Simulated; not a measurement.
# DyPb3, PBE: a self-consistent calculation at fixed positions

Program: an electronic-structure code (development build), plane waves with its own PAW datasets. The cell matches entry 1524912 of the Crystallography Open Database, at 1.016 times its volume per atom.

## Input

Lengths are in Å, energies in eV and positions fractional. Keys for the starting density, mixing and convergence are left out.

```yaml
crystal:
  lattice:
    - [4.831799, 0.0, 0.0]
    - [0.0, 4.831799, 0.0]
    - [0.0, 0.0, 4.831799]
  atoms:
    - { symbol: Dy, position: [0.0, 0.0, 0.0] }
    - { symbol: Pb, position: [0.0, 0.5, 0.5] }
    - { symbol: Pb, position: [0.5, 0.0, 0.5] }
    - { symbol: Pb, position: [0.5, 0.5, 0.0] }
kpoints:
  mp_grid: { grid: [4, 4, 4], shift: [0.5, 0.5, 0.5] }
magnetization:
  spin_polarized: false
scf:
  occupations: { method: fermi_dirac }
  lower_state_search: "off"
hamiltonian:
  pseudopotentials: { kind: paw }
  xc: pbe
basis:
  ecutwfc: 420
```

## Result

- Free energy: -46322.6741 eV per cell, -11580.6685 eV per atom (its zero depends on the PAW datasets)
- Energy extrapolated to zero smearing: -46322.2846 eV per cell
- Valence electrons: 62
- k-points at the start of the run: 4
- Spin: not polarised

Electrons near each atom are the smooth valence density's integral over a sphere (radii in Å: Dy 1.40, Pb 1.40). The spheres may overlap, only waves up to 11 Å⁻¹ are summed, and the values aren't ionic charges.

| Atom | Electrons |
|---|---|
| Dy 1 | 17.88 |
| Pb 2 | 12.06 |
| Pb 3 | 12.06 |
| Pb 4 | 12.06 |

Long-wave Fourier components of the smooth valence density, as its integral over the cell times exp(-iG·r), in electrons:

| h k l | d, Å | Re | Im |
|---|---|---|---|
| 0 0 1 | 4.832 | 5.55 | 0.00 |
| 0 1 0 | 4.832 | 5.55 | 0.00 |
| 1 0 0 | 4.832 | 5.55 | 0.00 |
| 0 1 1 | 3.417 | 5.26 | 0.00 |
| 0 1 -1 | 3.417 | 5.26 | 0.00 |
| 1 0 1 | 3.417 | 5.26 | 0.00 |
| 1 0 -1 | 3.417 | 5.26 | 0.00 |
| 1 1 0 | 3.417 | 5.26 | 0.00 |
| 1 -1 0 | 3.417 | 5.26 | 0.00 |
| 1 1 1 | 2.790 | 32.7 | 0.00 |
| 1 1 -1 | 2.790 | 32.7 | 0.00 |
| 1 -1 1 | 2.790 | 32.7 | 0.00 |
| 1 -1 -1 | 2.790 | 32.7 | 0.00 |
| 0 0 2 | 2.416 | 27.8 | 0.00 |

This state isn't known to be the ground state.
